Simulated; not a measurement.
# RbSnAg2S4, a composed functional: a self-consistent calculation at fixed positions

Program: an electronic-structure code (development build), plane waves with its own PAW datasets. The cell is a known structure type with other elements put in, at an estimated volume. It was generated, and needn't be a real material.

## Input

Lengths are in Å, energies in eV and positions fractional. Keys for the starting density, mixing and convergence are left out.

```yaml
crystal:
  lattice:
    - [0.0, 6.086558, 0.0]
    - [6.086558, 0.0, 0.0]
    - [3.043279, 3.043279, -5.810861]
  atoms:
    - { symbol: Rb, position: [0.0, 0.0, 0.0] }
    - { symbol: Sn, position: [0.5, 0.5, 0.0] }
    - { symbol: Ag, position: [0.25, 0.75, 0.5] }
    - { symbol: Ag, position: [0.75, 0.25, 0.5] }
    - { symbol: S, position: [0.377, 0.377, 0.736] }
    - { symbol: S, position: [0.623, 0.113, 0.264] }
    - { symbol: S, position: [0.887, 0.887, 0.736] }
    - { symbol: S, position: [0.113, 0.623, 0.264] }
kpoints:
  mp_grid: { grid: [2, 2, 2], shift: [0, 0, 0] }
magnetization:
  spin_polarized: false
scf:
  occupations: { method: fermi_dirac }
hamiltonian:
  pseudopotentials: { kind: paw }
  xc: { preset: r2scan0, exx: 0.4 }
basis:
  ecutwfc: 500
```

## Result

The hybrid ran on the mesh above. Its free energy and density were then corrected to a 4×4×3 mesh, by adding the change that an r2SCAN run showed between the two meshes.

- Free energy: -28142.9437 eV per cell, -3517.8680 eV per atom (its zero depends on the PAW datasets)
- Valence electrons: 85
- k-points at the start of the run: 4
- Spin: not polarised

Electrons near each atom are the smooth valence density's integral over a sphere (radii in Å: Rb 1.40, Sn 1.40, Ag 1.40, S 1.32). The spheres may overlap, only waves up to 11 Å⁻¹ are summed, and the values aren't ionic charges.

| Atom | Electrons |
|---|---|
| Rb 1 | 7.77 |
| Sn 2 | 11.89 |
| Ag 3 | 18.04 |
| Ag 4 | 18.04 |
| S 5 | 5.26 |
| S 6 | 5.26 |
| S 7 | 5.26 |
| S 8 | 5.26 |

Long-wave Fourier components of the smooth valence density, as its integral over the cell times exp(-iG·r), in electrons:

| h k l | d, Å | Re | Im |
|---|---|---|---|
| 0 0 1 | 5.811 | -16.7 | 0.00 |
| 0 1 0 | 5.392 | -4.04 | 0.00 |
| 0 1 1 | 5.392 | -4.04 | 0.00 |
| 1 0 0 | 5.392 | -4.04 | 0.00 |
| 1 0 1 | 5.392 | -4.04 | 0.00 |
| 1 1 1 | 4.304 | -14.6 | 0.00 |
| 1 -1 0 | 4.304 | -14.6 | 0.00 |
| 1 1 0 | 3.458 | 41.5 | 13.0 |
| 1 1 2 | 3.458 | 41.5 | -13.0 |
| 1 -1 1 | 3.458 | 41.5 | 13.0 |
| 1 -1 -1 | 3.458 | 41.5 | -13.0 |
| 0 1 2 | 3.268 | -4.06 | 0.00 |
| 0 1 -1 | 3.268 | -4.06 | 0.00 |
| 1 0 2 | 3.268 | -4.06 | 0.00 |

This state isn't known to be the ground state.
